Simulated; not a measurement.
# Co4La4As4, PBE: a self-consistent calculation at fixed positions

Program: an electronic-structure code (development build), plane waves with its own PAW datasets. The cell is a known structure type with other elements put in, then strained and with its atoms displaced. It was generated, and needn't be a real material.

## Input

Lengths are in Å, energies in eV and positions fractional. Keys for the starting density, mixing and convergence are left out.

```yaml
crystal:
  lattice:
    - [6.479492, 0.106145, 0.098373]
    - [0.067188, 4.012236, -0.079862]
    - [0.116841, -0.149852, 7.863969]
  atoms:
    - { symbol: Co, position: [0.852905, 0.250143, 0.053909] }
    - { symbol: Co, position: [0.64564, 0.752616, 0.558224] }
    - { symbol: Co, position: [0.358882, 0.245784, 0.440464] }
    - { symbol: Co, position: [0.142712, 0.752862, 0.943293] }
    - { symbol: La, position: [0.970183, 0.241022, 0.674876] }
    - { symbol: La, position: [0.531683, 0.748576, 0.175802] }
    - { symbol: La, position: [0.470972, 0.256994, 0.818275] }
    - { symbol: La, position: [0.024456, 0.765187, 0.325127] }
    - { symbol: As, position: [0.250037, 0.244237, 0.11886] }
    - { symbol: As, position: [0.257893, 0.752569, 0.619472] }
    - { symbol: As, position: [0.746737, 0.2385, 0.383639] }
    - { symbol: As, position: [0.746966, 0.742773, 0.880364] }
kpoints:
  mp_grid: { grid: [3, 5, 3], shift: [0.5, 0.0, 0.5] }
magnetization:
  spin_polarized: false
scf:
  occupations: { method: fermi_dirac }
  lower_state_search: "off"
hamiltonian:
  pseudopotentials: { kind: paw }
  xc: pbe
basis:
  ecutwfc: 420
```

## Result

- Free energy: -64933.3960 eV per cell, -5411.1163 eV per atom (its zero depends on the PAW datasets)
- Energy extrapolated to zero smearing: -64933.2082 eV per cell
- Valence electrons: 172
- k-points at the start of the run: 23
- Spin: not polarised

Electrons near each atom are the smooth valence density's integral over a sphere (radii in Å: Co 1.39, La 1.40, As 1.40). The spheres may overlap, only waves up to 11 Å⁻¹ are summed, and the values aren't ionic charges.

| Atom | Electrons |
|---|---|
| Co 1 | 16.65 |
| Co 2 | 16.73 |
| Co 3 | 16.69 |
| Co 4 | 16.64 |
| La 5 | 8.60 |
| La 6 | 8.60 |
| La 7 | 8.60 |
| La 8 | 8.61 |
| As 9 | 14.54 |
| As 10 | 14.55 |
| As 11 | 14.60 |
| As 12 | 14.58 |

Long-wave Fourier components of the smooth valence density, as its integral over the cell times exp(-iG·r), in electrons:

| h k l | d, Å | Re | Im |
|---|---|---|---|
| 0 0 1 | 7.857 | -0.31 | 0.55 |
| 1 0 0 | 6.474 | -1.40 | 0.99 |
| 1 0 1 | 5.074 | 22.1 | -0.35 |
| 1 0 -1 | 4.922 | 22.7 | -0.07 |
| 0 1 0 | 4.008 | 2.42 | 0.01 |
| 0 0 2 | 3.928 | 32.1 | 0.25 |
| 0 1 -1 | 3.629 | 29.0 | 1.53 |
| 0 1 1 | 3.514 | -32.3 | -1.21 |
| 1 1 0 | 3.461 | 0.73 | -0.49 |
| 1 0 2 | 3.406 | -12.2 | 1.40 |
| 1 -1 0 | 3.357 | 0.83 | -0.65 |
| 1 0 -2 | 3.313 | 13.2 | 0.48 |
| 2 0 0 | 3.237 | -37.6 | 0.36 |
| 1 1 -1 | 3.188 | 5.05 | -1.73 |

This state isn't known to be the ground state.
